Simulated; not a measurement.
# V5N5, r2SCAN: a self-consistent calculation at fixed positions

Program: an electronic-structure code (development build), plane waves with its own PAW datasets. The cell is a slab in vacuum. It was generated, and needn't be a real material.

## Input

Lengths are in Å, energies in eV and positions fractional. Keys for the starting density, mixing and convergence are left out.

```yaml
crystal:
  lattice:
    - [2.955916, 0.0, 0.0]
    - [-0.131581, -4.255557, 0.0]
    - [0.0, 0.0, 23.17539974]
  atoms:
    - { symbol: V, position: [0.735349, 0.216297, 0.36676822] }
    - { symbol: V, position: [0.245884, 0.721464, 0.44221458] }
    - { symbol: V, position: [0.759995, 0.206146, 0.50687509] }
    - { symbol: V, position: [0.245003, 0.749189, 0.56493418] }
    - { symbol: V, position: [0.882125, 0.223438, 0.62608607] }
    - { symbol: "N", position: [0.817865, 0.743775, 0.36680261] }
    - { symbol: "N", position: [0.269327, 0.210142, 0.43832455] }
    - { symbol: "N", position: [0.746508, 0.735053, 0.4947649] }
    - { symbol: "N", position: [0.284445, 0.265587, 0.5704389] }
    - { symbol: "N", position: [0.761973, 0.741736, 0.63323179] }
kpoints:
  mp_grid: { grid: [6, 4, 1], shift: [0.5, 0.5, 0.0] }
magnetization:
  spin_polarized: false
scf:
  occupations: { method: fermi_dirac }
  lower_state_search: "off"
hamiltonian:
  pseudopotentials: { kind: paw }
  xc: r2scan
efield:
  axis: 3
  dipole_correction: true
  amplitude: 0.104
basis:
  ecutwfc: 500
```

## Result

- Free energy: -16513.9086 eV per cell, -1651.3909 eV per atom (its zero depends on the PAW datasets)
- Energy extrapolated to zero smearing: -16513.7568 eV per cell
- Valence electrons: 90
- k-points at the start of the run: 12
- Spin: not polarised

Electrons near each atom are the smooth valence density's integral over a sphere (radii in Å: V 1.40, N 1.02). The spheres may overlap, only waves up to 11 Å⁻¹ are summed, and the values aren't ionic charges.

| Atom | Electrons |
|---|---|
| V 1 | 12.03 |
| V 2 | 12.89 |
| V 3 | 12.71 |
| V 4 | 12.60 |
| V 5 | 12.73 |
| N 6 | 4.69 |
| N 7 | 4.91 |
| N 8 | 5.12 |
| N 9 | 5.16 |
| N 10 | 4.72 |

Long-wave Fourier components of the smooth valence density, as its integral over the cell times exp(-iG·r), in electrons:

| h k l | d, Å | Re | Im |
|---|---|---|---|
| 0 0 1 | 23.175 | -75.1 | 0.77 |
| 0 0 2 | 11.588 | 39.4 | -1.98 |
| 0 0 3 | 7.725 | -3.21 | 3.21 |
| 0 0 4 | 5.794 | -15.8 | -3.36 |
| 0 0 5 | 4.635 | 13.7 | 1.63 |
| 0 1 0 | 4.256 | 4.58 | -4.75 |
| 0 1 1 | 4.186 | -3.51 | 2.09 |
| 0 1 -1 | 4.186 | -3.65 | 2.52 |
| 0 1 2 | 3.995 | 0.47 | 3.28 |
| 0 1 -2 | 3.995 | 2.12 | 3.12 |
| 0 0 6 | 3.863 | -0.22 | 1.50 |
| 0 1 3 | 3.727 | 2.91 | -6.98 |
| 0 1 -3 | 3.727 | -1.49 | -7.89 |
| 0 1 4 | 3.430 | -4.45 | 5.41 |

This state isn't known to be the ground state.
